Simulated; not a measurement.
# Ni4Y2, PBE: a self-consistent calculation at fixed positions

Program: an electronic-structure code (development build), plane waves with its own PAW datasets. The cell is a slab in vacuum. It was generated, and needn't be a real material.

## Input

Lengths are in Å, energies in eV and positions fractional. Keys for the starting density, mixing and convergence are left out.

```yaml
crystal:
  lattice:
    - [5.242639, 0.0, 0.0]
    - [-2.581601, 4.616064, 0.0]
    - [0.0, 0.0, 15.649845]
  atoms:
    - { symbol: Ni, position: [0.684382, 0.780764, 0.052125] }
    - { symbol: Ni, position: [0.690264, 0.322188, 0.047941] }
    - { symbol: Ni, position: [0.189133, 0.27691, 0.043752] }
    - { symbol: Ni, position: [0.864784, 0.179142, 0.178568] }
    - { symbol: "Y", position: [0.173852, 0.808204, 0.148221] }
    - { symbol: "Y", position: [0.531647, 0.485573, 0.220439] }
kpoints:
  mp_grid: { grid: [4, 4, 1], shift: [0.0, 0.5, 0.0] }
magnetization:
  spin_polarized: false
scf:
  occupations: { method: cold, width: 0.0331 }
hamiltonian:
  pseudopotentials: { kind: paw }
  xc: pbe
basis:
  ecutwfc: 420
```

## Result

- Free energy: -31053.0270 eV per cell, -5175.5045 eV per atom (its zero depends on the PAW datasets)
- Energy extrapolated to zero smearing: -31053.0277 eV per cell
- Valence electrons: 94
- k-points at the start of the run: 8
- Spin: not polarised

Electrons near each atom are the smooth valence density's integral over a sphere (radii in Å: Ni 1.38, Y 1.40). The spheres may overlap, only waves up to 11 Å⁻¹ are summed, and the values aren't ionic charges.

| Atom | Electrons |
|---|---|
| Ni 1 | 17.34 |
| Ni 2 | 17.36 |
| Ni 3 | 17.31 |
| Ni 4 | 17.40 |
| Y 5 | 8.87 |
| Y 6 | 8.84 |

Long-wave Fourier components of the smooth valence density, as its integral over the cell times exp(-iG·r), in electrons:

| h k l | d, Å | Re | Im |
|---|---|---|---|
| 0 0 1 | 15.650 | 67.0 | -50.8 |
| 0 0 2 | 7.825 | 20.0 | -55.4 |
| 0 0 3 | 5.217 | 1.93 | -30.6 |
| 0 1 0 | 4.616 | -4.44 | -22.3 |
| 1 0 0 | 4.576 | 0.50 | 21.2 |
| 1 -1 0 | 4.542 | 11.6 | 12.4 |
| 0 1 1 | 4.428 | -14.6 | -15.2 |
| 0 1 -1 | 4.428 | 8.23 | -16.6 |
| 1 0 1 | 4.392 | 11.2 | 12.0 |
| 1 0 -1 | 4.392 | -12.6 | 17.9 |
| 1 -1 1 | 4.362 | 19.0 | 5.82 |
| 1 -1 -1 | 4.362 | 2.41 | 9.75 |
| 0 1 2 | 3.976 | -15.3 | -6.21 |
| 0 1 -2 | 3.976 | 7.47 | -3.30 |

This state isn't known to be the ground state.
